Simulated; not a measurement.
# Se2B2N8, r2SCAN: a self-consistent calculation at fixed positions

Program: an electronic-structure code (development build), plane waves with its own PAW datasets. The cell is a known structure type with other elements put in, then strained and with its atoms displaced. It was generated, and needn't be a real material.

## Input

Lengths are in Å, energies in eV and positions fractional. Keys for the starting density, mixing and convergence are left out.

```yaml
crystal:
  lattice:
    - [-3.251899, 3.247274, 2.860207]
    - [3.255784, -3.241346, 2.857888]
    - [3.270719, 3.260166, -2.85348]
  atoms:
    - { symbol: Se, position: [0.871471, 0.128841, 0.750326] }
    - { symbol: Se, position: [0.120202, 0.882116, 0.26056] }
    - { symbol: B, position: [0.620008, 0.378181, 0.246385] }
    - { symbol: B, position: [0.367328, 0.619994, 0.75147] }
    - { symbol: "N", position: [0.260311, 0.184345, 0.056169] }
    - { symbol: "N", position: [0.1907, 0.623643, 0.916379] }
    - { symbol: "N", position: [0.634949, 0.201164, 0.42601] }
    - { symbol: "N", position: [0.210757, 0.274684, 0.581326] }
    - { symbol: "N", position: [0.73888, 0.79895, 0.935337] }
    - { symbol: "N", position: [0.79525, 0.726876, 0.428423] }
    - { symbol: "N", position: [0.360033, 0.797141, 0.569523] }
    - { symbol: "N", position: [0.808205, 0.366473, 0.064518] }
kpoints:
  mp_grid: { grid: [4, 4, 4], shift: [0.5, 0.0, 0.0] }
magnetization:
  spin_polarized: false
scf:
  occupations: { method: fermi_dirac, width: 0.0836 }
  lower_state_search: "off"
hamiltonian:
  pseudopotentials: { kind: paw }
  xc: r2scan
basis:
  ecutwfc: 500
```

## Result

- Free energy: -14325.1854 eV per cell, -1193.7654 eV per atom (its zero depends on the PAW datasets)
- Energy extrapolated to zero smearing: -14325.0622 eV per cell
- Valence electrons: 78
- k-points at the start of the run: 32
- Spin: not polarised

Electrons near each atom are the smooth valence density's integral over a sphere (radii in Å: Se 1.40, B 1.15, N 1.02). The spheres may overlap, only waves up to 11 Å⁻¹ are summed, and the values aren't ionic charges.

| Atom | Electrons |
|---|---|
| Se 1 | 15.25 |
| Se 2 | 15.22 |
| B 3 | 4.17 |
| B 4 | 4.37 |
| N 5 | 4.72 |
| N 6 | 4.76 |
| N 7 | 4.71 |
| N 8 | 4.78 |
| N 9 | 4.69 |
| N 10 | 4.76 |
| N 11 | 4.71 |
| N 12 | 4.70 |

Long-wave Fourier components of the smooth valence density, as its integral over the cell times exp(-iG·r), in electrons:

| h k l | d, Å | Re | Im |
|---|---|---|---|
| 0 0 1 | 4.622 | -0.49 | 0.82 |
| 1 -1 0 | 4.595 | 0.29 | -0.33 |
| 0 1 0 | 4.304 | 13.8 | -0.62 |
| 1 0 0 | 4.300 | 14.6 | 0.23 |
| 1 0 -1 | 4.298 | 12.7 | 0.86 |
| 0 1 -1 | 4.291 | -14.1 | 0.14 |
| 1 -1 -1 | 3.263 | 29.9 | 1.93 |
| 1 -1 1 | 3.254 | -29.5 | -0.61 |
| 1 1 -1 | 2.859 | -0.49 | -0.29 |
| 0 1 1 | 2.606 | 5.54 | -1.62 |
| 1 0 1 | 2.602 | -4.28 | 0.45 |
| 1 0 -2 | 2.601 | -5.91 | -0.94 |
| 0 1 -2 | 2.597 | -4.26 | -0.21 |
| 1 -2 0 | 2.594 | -5.04 | -1.92 |

This state isn't known to be the ground state.
